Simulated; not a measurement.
# K2I2F2, PBEsol: a self-consistent calculation at fixed positions

Program: an electronic-structure code (development build), plane waves with its own PAW datasets. The cell is disordered. It was generated, and needn't be a real material.

## Input

Lengths are in Å, energies in eV and positions fractional. Keys for the starting density, mixing and convergence are left out.

```yaml
crystal:
  lattice:
    - [5.486011, -0.726016, -0.802368]
    - [-0.591158, 5.282099, 1.015665]
    - [0.602267, 0.015105, 6.340647]
  atoms:
    - { symbol: K, position: [0.450643, 0.550878, 0.423079] }
    - { symbol: K, position: [0.056987, 0.6539, 0.874661] }
    - { symbol: I, position: [0.842869, 0.136668, 0.517785] }
    - { symbol: I, position: [0.669934, 0.02704, 0.981427] }
    - { symbol: F, position: [0.374312, 0.066517, 0.251223] }
    - { symbol: F, position: [0.515593, 0.460174, 0.989776] }
kpoints:
  mp_grid: { grid: [4, 4, 3], shift: [0.0, 0.5, 0.5] }
magnetization:
  spin_polarized: false
scf:
  occupations: { method: gaussian, width: 0.0744 }
  lower_state_search: "off"
hamiltonian:
  pseudopotentials: { kind: paw }
  xc: pbesol
basis:
  ecutwfc: 420
```

## Result

- Free energy: -19499.6778 eV per cell, -3249.9463 eV per atom (its zero depends on the PAW datasets)
- Energy extrapolated to zero smearing: -19499.6708 eV per cell
- Valence electrons: 66
- k-points at the start of the run: 24
- Spin: not polarised

Electrons near each atom are the smooth valence density's integral over a sphere (radii in Å: K 1.40, I 1.40, F 0.96). The spheres may overlap, only waves up to 11 Å⁻¹ are summed, and the values aren't ionic charges.

| Atom | Electrons |
|---|---|
| K 1 | 7.81 |
| K 2 | 7.80 |
| I 3 | 15.04 |
| I 4 | 14.91 |
| F 5 | 6.57 |
| F 6 | 6.59 |

Long-wave Fourier components of the smooth valence density, as its integral over the cell times exp(-iG·r), in electrons:

| h k l | d, Å | Re | Im |
|---|---|---|---|
| 0 0 1 | 6.266 | 5.35 | -1.13 |
| 1 0 0 | 5.398 | -10.5 | 15.5 |
| 0 1 0 | 5.146 | 11.8 | -9.32 |
| 0 1 1 | 4.362 | -3.16 | 4.48 |
| 1 -1 0 | 4.318 | -7.66 | 14.4 |
| 1 0 -1 | 4.098 | -3.29 | -9.76 |
| 1 0 1 | 4.082 | -15.9 | 12.2 |
| 1 -1 -1 | 3.829 | -2.22 | -5.27 |
| 0 1 -1 | 3.679 | 4.03 | 10.7 |
| 1 -1 1 | 3.334 | -9.12 | -13.1 |
| 1 1 0 | 3.324 | 11.9 | 15.6 |
| 0 0 2 | 3.133 | 23.5 | 10.6 |
| 1 1 1 | 3.078 | -20.3 | 15.6 |
| 0 1 2 | 2.907 | -3.50 | -13.6 |

This state isn't known to be the ground state.
